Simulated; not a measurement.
# Mn4Pt12, r2SCAN: a self-consistent calculation at fixed positions

Program: an electronic-structure code (development build), plane waves with its own PAW datasets. The cell is a slab in vacuum. It was generated, and needn't be a real material.

## Input

Lengths are in Å, energies in eV and positions fractional. Keys for the starting density, mixing and convergence are left out.

```yaml
crystal:
  lattice:
    - [3.920732, 0.0, 0.0]
    - [0.023898, 3.91816, 0.0]
    - [0.0, 0.0, 30.53034291]
  atoms:
    - { symbol: Mn, position: [0.069816, 0.965772, 0.28103416] }
    - { symbol: Mn, position: [0.916993, 0.947304, 0.39736465] }
    - { symbol: Mn, position: [0.983304, 0.099255, 0.53544736] }
    - { symbol: Mn, position: [0.048363, 0.010621, 0.67775477] }
    - { symbol: Pt, position: [0.524476, 0.527406, 0.27841155] }
    - { symbol: Pt, position: [0.450331, 0.526455, 0.39943341] }
    - { symbol: Pt, position: [0.482326, 0.557072, 0.53300526] }
    - { symbol: Pt, position: [0.531072, 0.448095, 0.66415963] }
    - { symbol: Pt, position: [0.975197, 0.489972, 0.33768246] }
    - { symbol: Pt, position: [0.993802, 0.559207, 0.4732523] }
    - { symbol: Pt, position: [0.044342, 0.499734, 0.59470801] }
    - { symbol: Pt, position: [0.009837, 0.525165, 0.72158845] }
    - { symbol: Pt, position: [0.451774, 0.108089, 0.33149156] }
    - { symbol: Pt, position: [0.595928, 0.071134, 0.46880913] }
    - { symbol: Pt, position: [0.500013, 0.933668, 0.59750602] }
    - { symbol: Pt, position: [0.502271, 0.961416, 0.7189484] }
kpoints:
  mp_grid: { grid: [5, 5, 1], shift: [0.5, 0.5, 0.0] }
magnetization:
  spin_polarized: false
scf:
  occupations: { method: fermi_dirac }
  lower_state_search: "off"
hamiltonian:
  pseudopotentials: { kind: paw }
  xc: r2scan
efield:
  axis: 3
  dipole_correction: true
basis:
  ecutwfc: 500
```

## Result

- Free energy: -166044.9317 eV per cell, -10377.8082 eV per atom (its zero depends on the PAW datasets)
- Energy extrapolated to zero smearing: -166044.4383 eV per cell
- Valence electrons: 276
- k-points at the start of the run: 13
- Spin: not polarised

Electrons near each atom are the smooth valence density's integral over a sphere (radii in Å: Mn 1.40, Pt 1.40). The spheres may overlap, only waves up to 11 Å⁻¹ are summed, and the values aren't ionic charges.

| Atom | Electrons |
|---|---|
| Mn 1 | 14.70 |
| Mn 2 | 14.50 |
| Mn 3 | 14.62 |
| Mn 4 | 15.20 |
| Pt 5 | 17.22 |
| Pt 6 | 17.05 |
| Pt 7 | 17.23 |
| Pt 8 | 17.20 |
| Pt 9 | 17.41 |
| Pt 10 | 17.15 |
| Pt 11 | 17.15 |
| Pt 12 | 17.21 |
| Pt 13 | 17.59 |
| Pt 14 | 17.14 |
| Pt 15 | 17.15 |
| Pt 16 | 17.33 |

Long-wave Fourier components of the smooth valence density, as its integral over the cell times exp(-iG·r), in electrons:

| h k l | d, Å | Re | Im |
|---|---|---|---|
| 0 0 1 | 30.530 | -170 | 2.12 |
| 0 0 2 | 15.265 | -13.2 | -0.36 |
| 0 0 3 | 10.177 | 64.6 | -0.55 |
| 0 0 4 | 7.633 | 11.3 | -4.95 |
| 0 0 5 | 6.106 | -53.3 | 12.2 |
| 0 0 6 | 5.088 | 4.70 | -11.2 |
| 0 0 7 | 4.362 | 38.0 | 0.63 |
| 1 0 0 | 3.921 | -5.40 | -0.53 |
| 0 1 0 | 3.918 | -11.4 | 4.09 |
| 1 0 1 | 3.889 | 4.36 | -2.40 |
| 1 0 -1 | 3.889 | 0.88 | -6.13 |
| 0 1 1 | 3.886 | 5.52 | 2.26 |
| 0 1 -1 | 3.886 | 11.8 | -4.19 |
| 0 0 8 | 3.816 | -11.3 | 10.9 |

This state isn't known to be the ground state.
